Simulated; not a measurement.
# Zr4As4Te3, a composed functional: a self-consistent calculation at fixed positions

Program: an electronic-structure code (development build), plane waves with its own PAW datasets. The cell is a crystal's, with a point defect. It was generated, and needn't be a real material.

## Input

Lengths are in Å, energies in eV and positions fractional. Keys for the starting density, mixing and convergence are left out.

```yaml
crystal:
  lattice:
    - [6.94536, 0.044659, -0.037434]
    - [0.024032, 3.813982, -0.072195]
    - [-0.049031, -0.175726, 9.280391]
  atoms:
    - { symbol: Zr, position: [0.233563, 0.273914, 0.32859] }
    - { symbol: Zr, position: [0.286184, 0.771068, 0.827967] }
    - { symbol: Zr, position: [0.740044, 0.273871, 0.146042] }
    - { symbol: Zr, position: [0.77486, 0.747918, 0.659164] }
    - { symbol: As, position: [0.095021, 0.296055, 0.037934] }
    - { symbol: As, position: [0.411071, 0.683651, 0.566824] }
    - { symbol: As, position: [0.578801, 0.290046, 0.446898] }
    - { symbol: As, position: [0.900581, 0.733108, 0.978762] }
    - { symbol: Te, position: [0.074947, 0.25106, 0.633682] }
    - { symbol: Te, position: [0.435074, 0.737299, 0.158831] }
    - { symbol: Te, position: [0.579266, 0.24241, 0.854214] }
kpoints:
  mp_grid: { grid: [3, 5, 2], shift: [0.5, 0.5, 0.0] }
magnetization:
  spin_polarized: false
scf:
  occupations: { method: methfessel_paxton, width: 0.0457 }
  lower_state_search: "off"
hamiltonian:
  pseudopotentials: { kind: paw }
  xc: { exchange: rpbe, correlation: lda }
basis:
  ecutwfc: 420
```

## Result

- Free energy: -57681.7157 eV per cell, -5243.7923 eV per atom (its zero depends on the PAW datasets)
- Energy extrapolated to zero smearing: -57681.7154 eV per cell
- Valence electrons: 156
- k-points at the start of the run: 16
- Spin: not polarised

Electrons near each atom are the smooth valence density's integral over a sphere (radii in Å: Zr 1.40, As 1.40, Te 1.40). The spheres may overlap, only waves up to 11 Å⁻¹ are summed, and the values aren't ionic charges.

| Atom | Electrons |
|---|---|
| Zr 1 | 10.07 |
| Zr 2 | 10.17 |
| Zr 3 | 10.19 |
| Zr 4 | 10.10 |
| As 5 | 14.46 |
| As 6 | 14.56 |
| As 7 | 14.43 |
| As 8 | 14.50 |
| Te 9 | 14.38 |
| Te 10 | 14.41 |
| Te 11 | 14.43 |

Long-wave Fourier components of the smooth valence density, as its integral over the cell times exp(-iG·r), in electrons:

| h k l | d, Å | Re | Im |
|---|---|---|---|
| 0 0 1 | 9.275 | 9.42 | 10.6 |
| 1 0 0 | 6.945 | -14.4 | -5.55 |
| 1 0 -1 | 5.587 | 21.2 | -0.14 |
| 1 0 1 | 5.532 | 14.4 | 13.7 |
| 0 0 2 | 4.638 | 16.1 | -17.6 |
| 1 0 -2 | 3.875 | 9.60 | 17.8 |
| 1 0 2 | 3.838 | 8.18 | -7.29 |
| 0 1 0 | 3.812 | -13.9 | -11.4 |
| 0 1 -1 | 3.573 | 12.7 | 3.17 |
| 0 1 1 | 3.480 | -7.07 | 9.57 |
| 2 0 0 | 3.472 | 11.2 | -5.83 |
| 1 1 0 | 3.359 | 4.97 | -7.61 |
| 1 -1 0 | 3.324 | 0.30 | 11.0 |
| 2 0 -1 | 3.263 | -2.41 | 1.91 |

This state isn't known to be the ground state.
